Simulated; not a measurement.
# Sc3CoC4, r2SCAN: a self-consistent calculation at fixed positions

Program: an electronic-structure code (development build), plane waves with its own PAW datasets. The cell is a known structure type with other elements put in, then strained and with its atoms displaced. It was generated, and needn't be a real material.

## Input

Lengths are in Å, energies in eV and positions fractional. Keys for the starting density, mixing and convergence are left out.

```yaml
crystal:
  lattice:
    - [0.011252, 4.306797, -0.036697]
    - [3.25599, 0.008299, 0.011927]
    - [1.611315, 2.208169, -6.062332]
  atoms:
    - { symbol: Sc, position: [0.495639, 0.977602, 0.027295] }
    - { symbol: Sc, position: [0.210796, 0.192674, 0.594425] }
    - { symbol: Sc, position: [0.795596, 0.805212, 0.409218] }
    - { symbol: Co, position: [0.988377, 0.517213, 0.001486] }
    - { symbol: C, position: [0.526737, 0.332257, 0.263277] }
    - { symbol: C, position: [0.21611, 0.440786, 0.258254] }
    - { symbol: C, position: [0.465261, 0.649086, 0.760872] }
    - { symbol: C, position: [0.780003, 0.681756, 0.722815] }
kpoints:
  mp_grid: { grid: [5, 6, 3], shift: [0.0, 0.5, 0.5] }
magnetization:
  spin_polarized: false
scf:
  occupations: { method: fermi_dirac }
  lower_state_search: "off"
hamiltonian:
  pseudopotentials: { kind: paw }
  xc: r2scan
basis:
  ecutwfc: 500
```

## Result

- Free energy: -12562.0293 eV per cell, -1570.2537 eV per atom (its zero depends on the PAW datasets)
- Energy extrapolated to zero smearing: -12561.9778 eV per cell
- Valence electrons: 66
- k-points at the start of the run: 45
- Spin: not polarised

Electrons near each atom are the smooth valence density's integral over a sphere (radii in Å: Sc 1.40, Co 1.39, C 1.06). The spheres may overlap, only waves up to 11 Å⁻¹ are summed, and the values aren't ionic charges.

| Atom | Electrons |
|---|---|
| Sc 1 | 10.16 |
| Sc 2 | 10.10 |
| Sc 3 | 10.24 |
| Co 4 | 17.00 |
| C 5 | 4.37 |
| C 6 | 4.35 |
| C 7 | 4.45 |
| C 8 | 4.49 |

Long-wave Fourier components of the smooth valence density, as its integral over the cell times exp(-iG·r), in electrons:

| h k l | d, Å | Re | Im |
|---|---|---|---|
| 0 0 1 | 6.049 | 8.43 | -1.68 |
| 1 0 1 | 4.079 | 6.66 | 1.42 |
| 1 0 0 | 4.035 | 5.94 | 0.61 |
| 0 1 0 | 3.150 | -7.75 | 3.67 |
| 0 1 1 | 3.138 | -10.3 | 2.33 |
| 0 0 2 | 3.025 | 14.4 | -2.31 |
| 1 0 2 | 2.969 | 1.38 | 2.54 |
| 1 0 -1 | 2.919 | 0.51 | -0.48 |
| 1 1 1 | 2.604 | -0.37 | -0.57 |
| 1 -1 0 | 2.591 | -2.40 | -0.96 |
| 0 1 -1 | 2.542 | -8.84 | 1.79 |
| 0 1 2 | 2.524 | -8.28 | -0.65 |
| 1 -1 1 | 2.395 | -24.6 | 1.63 |
| 1 1 2 | 2.395 | -25.1 | 1.26 |

This state isn't known to be the ground state.
